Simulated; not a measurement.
# PuPd3, r2SCANh: a self-consistent calculation at fixed positions

Program: an electronic-structure code (development build), plane waves with its own PAW datasets. The cell matches entry 1522321 of the Crystallography Open Database, at 1.021 times its volume per atom.

## Input

Lengths are in Å, energies in eV and positions fractional. Keys for the starting density, mixing and convergence are left out.

```yaml
crystal:
  lattice:
    - [4.104766, 0.0, 0.0]
    - [0.0, 4.104766, 0.0]
    - [0.0, 0.0, 4.104766]
  atoms:
    - { symbol: Pu, position: [0.0, 0.0, 0.0] }
    - { symbol: Pd, position: [0.0, 0.5, 0.5] }
    - { symbol: Pd, position: [0.5, 0.0, 0.5] }
    - { symbol: Pd, position: [0.5, 0.5, 0.0] }
kpoints:
  mp_grid: { grid: [3, 3, 3], shift: [0, 0, 0] }
magnetization:
  spin_polarized: false
scf:
  occupations: { method: gaussian, width: 0.0166 }
hamiltonian:
  pseudopotentials: { kind: paw }
  xc: r2scanh
basis:
  ecutwfc: 500
```

## Result

The hybrid ran on the mesh above. Its free energy and density were then corrected to a 5×5×5 mesh, by adding the change that an r2SCAN run showed between the two meshes.

- Free energy: -36031.2995 eV per cell, -9007.8249 eV per atom (its zero depends on the PAW datasets)
- Valence electrons: 70
- Spin: not polarised

Electrons near each atom are the smooth valence density's integral over a sphere (radii in Å: Pu 1.40, Pd 1.40). The spheres may overlap, only waves up to 11 Å⁻¹ are summed, and the values aren't ionic charges.

| Atom | Electrons |
|---|---|
| Pu 1 | 13.30 |
| Pd 2 | 17.44 |
| Pd 3 | 17.44 |
| Pd 4 | 17.44 |

Long-wave Fourier components of the smooth valence density, as the integral over the cell of the density times exp(-iG·r), in electrons:

| h k l | d, Å | Re | Im |
|---|---|---|---|
| 0 0 1 | 4.105 | -3.98 | 0.00 |
| 0 1 0 | 4.105 | -3.98 | 0.00 |
| 1 0 0 | 4.105 | -3.98 | 0.00 |
| 0 1 1 | 2.902 | -4.35 | 0.00 |
| 0 1 -1 | 2.902 | -4.33 | 0.00 |
| 1 0 1 | 2.902 | -4.35 | 0.00 |
| 1 0 -1 | 2.902 | -4.33 | 0.00 |
| 1 1 0 | 2.902 | -4.35 | 0.00 |
| 1 -1 0 | 2.902 | -4.29 | 0.00 |
| 1 1 1 | 2.370 | 32.9 | 0.00 |
| 1 1 -1 | 2.370 | 32.9 | 0.00 |
| 1 -1 1 | 2.370 | 32.9 | 0.00 |
| 1 -1 -1 | 2.370 | 32.9 | 0.00 |
| 0 0 2 | 2.052 | 26.7 | 0.00 |

This state isn't known to be the ground state.
